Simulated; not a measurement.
# S8CuFeCr4, a composed functional: a self-consistent calculation at fixed positions

Program: an electronic-structure code (development build), plane waves with its own PAW datasets. The cell is a slab in vacuum. It was generated, and needn't be a real material.

## Input

Lengths are in Å, energies in eV and positions fractional. Keys for the starting density, mixing and convergence are left out.

```yaml
crystal:
  lattice:
    - [7.057321, 0.0, 0.0]
    - [0.184815, 9.84779, 0.0]
    - [0.0, 0.0, 19.02137076]
  atoms:
    - { symbol: S, position: [0.341911, 0.728506, 0.45100904] }
    - { symbol: S, position: [0.64684, 0.008057, 0.5531342] }
    - { symbol: S, position: [0.147371, 0.514529, 0.53919414] }
    - { symbol: S, position: [0.889446, 0.730952, 0.45311738] }
    - { symbol: S, position: [0.388879, 0.248932, 0.4473231] }
    - { symbol: S, position: [0.635511, 0.486385, 0.53778782] }
    - { symbol: S, position: [0.137981, 0.993724, 0.54810694] }
    - { symbol: S, position: [0.856967, 0.25102, 0.44900319] }
    - { symbol: Cu, position: [0.619433, 0.862083, 0.4468658] }
    - { symbol: Fe, position: [0.119688, 0.117762, 0.448266] }
    - { symbol: Cr, position: [0.874731, 0.493873, 0.44713804] }
    - { symbol: Cr, position: [0.125327, 0.756159, 0.54392011] }
    - { symbol: Cr, position: [0.645971, 0.246557, 0.54204425] }
    - { symbol: Cr, position: [0.364979, 0.49715, 0.45102434] }
kpoints:
  mp_grid: { grid: [3, 2, 1], shift: [0.0, 0.0, 0.0] }
magnetization:
  spin_polarized: false
scf:
  occupations: { method: fermi_dirac }
  lower_state_search: "off"
hamiltonian:
  pseudopotentials: { kind: paw }
  xc: { exchange: { rpw86: 0.65, b88: 0.35 }, correlation: pbe }
efield:
  axis: 3
  dipole_correction: true
basis:
  ecutwfc: 420
```

## Result

- Free energy: -32020.8467 eV per cell, -2287.2033 eV per atom (its zero depends on the PAW datasets)
- Energy extrapolated to zero smearing: -32020.3686 eV per cell
- Valence electrons: 139
- k-points at the start of the run: 4
- Spin: not polarised

Electrons near each atom are the smooth valence density's integral over a sphere (radii in Å: S 1.32, Cu 1.40, Fe 1.40, Cr 1.40). The spheres may overlap, only waves up to 11 Å⁻¹ are summed, and the values aren't ionic charges.

| Atom | Electrons |
|---|---|
| S 1 | 5.33 |
| S 2 | 5.12 |
| S 3 | 5.28 |
| S 4 | 5.31 |
| S 5 | 5.23 |
| S 6 | 5.26 |
| S 7 | 5.19 |
| S 8 | 5.36 |
| Cu 9 | 18.30 |
| Fe 10 | 15.48 |
| Cr 11 | 13.10 |
| Cr 12 | 13.20 |
| Cr 13 | 13.15 |
| Cr 14 | 13.24 |

Long-wave Fourier components of the smooth valence density, as its integral over the cell times exp(-iG·r), in electrons:

| h k l | d, Å | Re | Im |
|---|---|---|---|
| 0 0 1 | 19.021 | -131 | -13.3 |
| 0 1 0 | 9.848 | -3.78 | 2.78 |
| 0 0 2 | 9.511 | 108 | 24.1 |
| 0 1 1 | 8.745 | 4.47 | -0.40 |
| 0 1 -1 | 8.745 | 3.14 | -4.89 |
| 1 0 0 | 7.056 | -0.16 | 2.28 |
| 0 1 2 | 6.841 | -5.17 | -1.64 |
| 0 1 -2 | 6.841 | -2.53 | 6.12 |
| 1 0 1 | 6.616 | 0.52 | -1.33 |
| 1 0 -1 | 6.616 | -0.22 | -2.84 |
| 0 0 3 | 6.340 | -74.8 | -30.7 |
| 1 1 0 | 5.787 | 4.77 | 3.03 |
| 1 -1 0 | 5.685 | -5.89 | -0.12 |
| 1 0 2 | 5.667 | -0.82 | 0.08 |

This state isn't known to be the ground state.
